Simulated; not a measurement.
# F6K2Co, a composed functional: a self-consistent calculation at fixed positions

Program: an electronic-structure code (development build), plane waves with its own PAW datasets. The cell is a slab in vacuum. It was generated, and needn't be a real material.

## Input

Lengths are in Å, energies in eV and positions fractional. Keys for the starting density, mixing and convergence are left out.

```yaml
crystal:
  lattice:
    - [5.782591, 0.0, 0.0]
    - [0.128127, 4.55159, 0.0]
    - [0.0, 0.0, 18.253381]
  atoms:
    - { symbol: F, position: [0.501786, 0.229985, 0.175807] }
    - { symbol: F, position: [0.95448, 0.241204, 0.171455] }
    - { symbol: F, position: [0.74042, 0.215129, 0.051507] }
    - { symbol: F, position: [0.991916, 0.780067, 0.101387] }
    - { symbol: F, position: [0.702882, 0.780419, 0.220974] }
    - { symbol: F, position: [0.504781, 0.776567, 0.100933] }
    - { symbol: K, position: [0.21536, 0.681296, 0.226369] }
    - { symbol: K, position: [0.286683, 0.301669, 0.045218] }
    - { symbol: Co, position: [0.75647, 0.040529, 0.121874] }
kpoints:
  mp_grid: { grid: [3, 4, 1], shift: [0.5, 0.5, 0.0] }
magnetization:
  spin_polarized: false
scf:
  occupations: { method: fermi_dirac }
  lower_state_search: "off"
hamiltonian:
  pseudopotentials: { kind: paw }
  xc: { exchange: r2scan, correlation: pbesol }
basis:
  ecutwfc: 500
```

## Result

- Free energy: -13096.5297 eV per cell, -1455.1700 eV per atom (its zero depends on the PAW datasets)
- Energy extrapolated to zero smearing: -13096.3927 eV per cell
- Valence electrons: 77
- k-points at the start of the run: 6
- Spin: not polarised

Electrons near each atom are the smooth valence density's integral over a sphere (radii in Å: F 0.96, K 1.40, Co 1.39). The spheres may overlap, only waves up to 11 Å⁻¹ are summed, and the values aren't ionic charges.

| Atom | Electrons |
|---|---|
| F 1 | 6.67 |
| F 2 | 6.75 |
| F 3 | 6.98 |
| F 4 | 6.73 |
| F 5 | 6.62 |
| F 6 | 6.70 |
| K 7 | 7.81 |
| K 8 | 7.81 |
| Co 9 | 19.06 |

Long-wave Fourier components of the smooth valence density, as its integral over the cell times exp(-iG·r), in electrons:

| h k l | d, Å | Re | Im |
|---|---|---|---|
| 0 0 1 | 18.253 | 47.4 | -52.7 |
| 0 0 2 | 9.127 | -5.25 | -54.3 |
| 0 0 3 | 6.085 | -26.0 | -21.0 |
| 1 0 0 | 5.780 | -2.23 | 16.6 |
| 1 0 1 | 5.511 | 10.3 | 12.7 |
| 1 0 -1 | 5.511 | -13.6 | 10.8 |
| 1 0 2 | 4.883 | 16.2 | 0.51 |
| 1 0 -2 | 4.883 | -17.8 | -1.09 |
| 0 0 4 | 4.563 | -14.3 | -0.55 |
| 0 1 0 | 4.552 | 14.9 | -3.77 |
| 0 1 1 | 4.416 | 13.5 | -18.2 |
| 0 1 -1 | 4.416 | 9.17 | 2.13 |
| 1 0 3 | 4.191 | 10.5 | -12.0 |
| 1 0 -3 | 4.191 | -12.5 | -12.3 |

This state isn't known to be the ground state.
